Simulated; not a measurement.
# BaB2O5Cu, PBE: a self-consistent calculation at fixed positions

Program: an electronic-structure code (development build), plane waves with its own PAW datasets. The cell matches entry 1510883 of the Crystallography Open Database, at 1.031 times its volume per atom.

## Input

Lengths are in Å, energies in eV and positions fractional. Keys for the starting density, mixing and convergence are left out.

```yaml
crystal:
  lattice:
    - [3.275547, 4.629205, 0.0]
    - [3.275547, -4.629205, 0.0]
    - [0.429059, 0.0, -3.98846]
  atoms:
    - { symbol: Ba, position: [0.0, 0.0, 0.0] }
    - { symbol: B, position: [0.4879, 0.8705, 0.6] }
    - { symbol: B, position: [0.1295, 0.5121, 0.4] }
    - { symbol: O, position: [0.238, 0.762, 0.5] }
    - { symbol: O, position: [0.5411, 0.0853, 0.757] }
    - { symbol: O, position: [0.9147, 0.4589, 0.243] }
    - { symbol: O, position: [0.6666, 0.7608, 0.535] }
    - { symbol: O, position: [0.2392, 0.3334, 0.465] }
    - { symbol: Cu, position: [0.5898, 0.4102, 0.5] }
kpoints:
  mp_grid: { grid: [4, 4, 5], shift: [0.0, 0.0, 0.0] }
magnetization:
  spin_polarized: false
scf:
  occupations: { method: fermi_dirac }
  lower_state_search: "off"
hamiltonian:
  pseudopotentials: { kind: paw }
  xc: pbe
basis:
  ecutwfc: 420
```

## Result

- Free energy: -15731.0013 eV per cell, -1747.8890 eV per atom (its zero depends on the PAW datasets)
- Energy extrapolated to zero smearing: -15730.9375 eV per cell
- Valence electrons: 65
- k-points at the start of the run: 27
- Spin: not polarised

Electrons near each atom are the smooth valence density's integral over a sphere (radii in Å: Ba 1.40, B 1.15, O 0.95, Cu 1.40). The spheres may overlap, only waves up to 11 Å⁻¹ are summed, and the values aren't ionic charges.

| Atom | Electrons |
|---|---|
| Ba 1 | 7.35 |
| B 2 | 5.20 |
| B 3 | 5.20 |
| O 4 | 5.95 |
| O 5 | 5.84 |
| O 6 | 5.84 |
| O 7 | 5.86 |
| O 8 | 5.86 |
| Cu 9 | 19.02 |

Long-wave Fourier components of the smooth valence density, as its integral over the cell times exp(-iG·r), in electrons:

| h k l | d, Å | Re | Im |
|---|---|---|---|
| 0 1 0 | 5.327 | -11.0 | -5.52 |
| 1 0 0 | 5.327 | -11.0 | 5.52 |
| 1 -1 0 | 4.629 | 3.54 | -10.3 |
| 0 0 1 | 3.989 | -28.3 | 0.00 |
| 0 1 1 | 3.336 | 17.6 | 12.4 |
| 1 0 1 | 3.336 | 17.6 | -12.4 |
| 1 1 0 | 3.257 | 6.78 | 0.00 |
| 0 1 -1 | 3.067 | 18.9 | -8.54 |
| 1 0 -1 | 3.067 | 18.9 | 8.54 |
| 1 -1 1 | 3.022 | -4.64 | 7.38 |
| 1 -1 -1 | 3.022 | -4.64 | 7.38 |
| 1 -2 0 | 2.789 | 4.56 | 13.9 |
| 2 -1 0 | 2.789 | 4.56 | 13.9 |
| 1 1 1 | 2.666 | -11.5 | 0.00 |

This state isn't known to be the ground state.
